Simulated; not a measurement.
# Be2O4Bi2F2Ca2, r2SCAN: a self-consistent calculation at fixed positions

Program: an electronic-structure code (development build), plane waves with its own PAW datasets. The cell is a stack of two films. It was generated, and needn't be a real material.

## Input

Lengths are in Å, energies in eV and positions fractional. Keys for the starting density, mixing and convergence are left out.

```yaml
crystal:
  lattice:
    - [3.228357, -0.01512, 0.016246]
    - [-0.019047, 4.075296, 0.064505]
    - [0.085461, 0.269367, 17.154527]
  atoms:
    - { symbol: Be, position: [0.742606, 0.473788, 0.036156] }
    - { symbol: Be, position: [0.299191, 0.973617, 0.080377] }
    - { symbol: O, position: [0.832036, 0.861569, 0.04328] }
    - { symbol: O, position: [0.265713, 0.344731, 0.072519] }
    - { symbol: O, position: [0.758005, 0.509957, 0.351925] }
    - { symbol: O, position: [0.253062, 0.960975, 0.363689] }
    - { symbol: Bi, position: [0.78908, 0.023644, 0.273156] }
    - { symbol: Bi, position: [0.294434, 0.53826, 0.433805] }
    - { symbol: F, position: [0.768657, 0.466777, 0.779373] }
    - { symbol: F, position: [0.295027, 0.023817, 0.776678] }
    - { symbol: Ca, position: [0.814896, 0.965558, 0.865759] }
    - { symbol: Ca, position: [0.264361, 0.518104, 0.693164] }
kpoints:
  mp_grid: { grid: [6, 5, 1], shift: [0.0, 0.0, 0.0] }
magnetization:
  spin_polarized: false
scf:
  occupations: { method: gaussian, width: 0.0193 }
  lower_state_search: "off"
hamiltonian:
  pseudopotentials: { kind: paw }
  xc: r2scan
basis:
  ecutwfc: 500
```

## Result

- Free energy: -32550.3307 eV per cell, -2712.5276 eV per atom (its zero depends on the PAW datasets)
- Energy extrapolated to zero smearing: -32550.3300 eV per cell
- Valence electrons: 92
- k-points at the start of the run: 16
- Spin: not polarised

Electrons near each atom are the smooth valence density's integral over a sphere (radii in Å: Be 1.31, O 0.95, Bi 1.40, F 0.96, Ca 1.40). The spheres may overlap, only waves up to 11 Å⁻¹ are summed, and the values aren't ionic charges.

| Atom | Electrons |
|---|---|
| Be 1 | 2.85 |
| Be 2 | 3.25 |
| O 3 | 5.77 |
| O 4 | 5.80 |
| O 5 | 5.75 |
| O 6 | 5.76 |
| Bi 7 | 12.71 |
| Bi 8 | 12.94 |
| F 9 | 6.78 |
| F 10 | 6.77 |
| Ca 11 | 8.44 |
| Ca 12 | 8.47 |

Long-wave Fourier components of the smooth valence density, as its integral over the cell times exp(-iG·r), in electrons:

| h k l | d, Å | Re | Im |
|---|---|---|---|
| 0 0 1 | 17.147 | -2.82 | -5.18 |
| 0 0 2 | 8.574 | -16.0 | 23.2 |
| 0 0 3 | 5.716 | 11.1 | -27.7 |
| 0 0 4 | 4.287 | 3.58 | -14.0 |
| 0 1 0 | 4.074 | 0.36 | 2.07 |
| 0 1 1 | 3.992 | 14.5 | -9.35 |
| 0 1 -1 | 3.936 | 13.9 | 3.80 |
| 0 1 2 | 3.725 | -13.9 | 11.0 |
| 0 1 -2 | 3.635 | -5.38 | -1.82 |
| 0 0 5 | 3.429 | -1.48 | -14.0 |
| 0 1 3 | 3.368 | -2.43 | 23.8 |
| 0 1 -3 | 3.269 | -3.16 | -18.5 |
| 1 0 0 | 3.228 | 2.47 | -0.79 |
| 1 0 1 | 3.178 | 9.98 | 10.7 |

This state isn't known to be the ground state.
